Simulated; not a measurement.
# GaSc4Se8, a composed functional: a self-consistent calculation at fixed positions

Program: an electronic-structure code (development build), plane waves with its own PAW datasets. The cell is a known structure type with other elements put in, at an estimated volume. It was generated, and needn't be a real material.

## Input

Lengths are in Å, energies in eV and positions fractional. Keys for the starting density, mixing and convergence are left out.

```yaml
crystal:
  lattice:
    - [0.0, 5.155747, 5.155747]
    - [5.155747, 0.0, 5.155747]
    - [5.155747, 5.155747, 0.0]
  atoms:
    - { symbol: Ga, position: [0.0, 0.0, 0.0] }
    - { symbol: Sc, position: [0.6034, 0.6034, 0.6034] }
    - { symbol: Sc, position: [0.1898, 0.6034, 0.6034] }
    - { symbol: Sc, position: [0.6034, 0.6034, 0.1898] }
    - { symbol: Sc, position: [0.6034, 0.1898, 0.6034] }
    - { symbol: Se, position: [0.3678, 0.3678, 0.3678] }
    - { symbol: Se, position: [0.8966, 0.3678, 0.3678] }
    - { symbol: Se, position: [0.3678, 0.3678, 0.8966] }
    - { symbol: Se, position: [0.3678, 0.8966, 0.3678] }
    - { symbol: Se, position: [0.8637, 0.8637, 0.8637] }
    - { symbol: Se, position: [0.4089, 0.8637, 0.8637] }
    - { symbol: Se, position: [0.8637, 0.8637, 0.4089] }
    - { symbol: Se, position: [0.8637, 0.4089, 0.8637] }
kpoints:
  mp_grid: { grid: [3, 3, 3], shift: [0.0, 0.0, 0.0] }
magnetization:
  spin_polarized: false
scf:
  occupations: { method: methfessel_paxton, width: 0.1576 }
  lower_state_search: "off"
hamiltonian:
  pseudopotentials: { kind: paw }
  xc: { exchange: r2scan, correlation: pbe }
total_charge: -2
basis:
  ecutwfc: 500
```

## Result

- Free energy: -56170.7639 eV per cell, -4320.8280 eV per atom (its zero depends on the PAW datasets)
- Energy extrapolated to zero smearing: -56170.7633 eV per cell
- Valence electrons: 187
- k-points at the start of the run: 4
- Spin: not polarised

Electrons near each atom are the smooth valence density's integral over a sphere (radii in Å: Ga 1.40, Sc 1.40, Se 1.40). The spheres may overlap, only waves up to 11 Å⁻¹ are summed, and the values aren't ionic charges.

| Atom | Electrons |
|---|---|
| Ga 1 | 12.21 |
| Sc 2 | 9.99 |
| Sc 3 | 9.99 |
| Sc 4 | 9.99 |
| Sc 5 | 9.99 |
| Se 6 | 15.41 |
| Se 7 | 15.41 |
| Se 8 | 15.41 |
| Se 9 | 15.41 |
| Se 10 | 15.33 |
| Se 11 | 15.33 |
| Se 12 | 15.33 |
| Se 13 | 15.33 |

Long-wave Fourier components of the smooth valence density, as its integral over the cell times exp(-iG·r), in electrons:

| h k l | d, Å | Re | Im |
|---|---|---|---|
| 0 0 1 | 5.953 | -8.67 | 9.76 |
| 0 1 0 | 5.953 | -8.67 | 9.76 |
| 1 0 0 | 5.953 | -8.67 | 9.76 |
| 1 1 1 | 5.953 | -8.67 | -9.76 |
| 0 1 1 | 5.156 | 7.78 | 0.00 |
| 1 0 1 | 5.156 | 7.78 | 0.00 |
| 1 1 0 | 5.156 | 7.78 | 0.00 |
| 0 1 -1 | 3.646 | 13.3 | 0.00 |
| 1 0 -1 | 3.646 | 13.3 | 0.00 |
| 1 1 2 | 3.646 | 13.3 | 0.00 |
| 1 2 1 | 3.646 | 13.3 | 0.00 |
| 1 -1 0 | 3.646 | 13.3 | 0.00 |
| 2 1 1 | 3.646 | 13.3 | 0.00 |
| 0 1 2 | 3.109 | 15.3 | 7.93 |

This state isn't known to be the ground state.
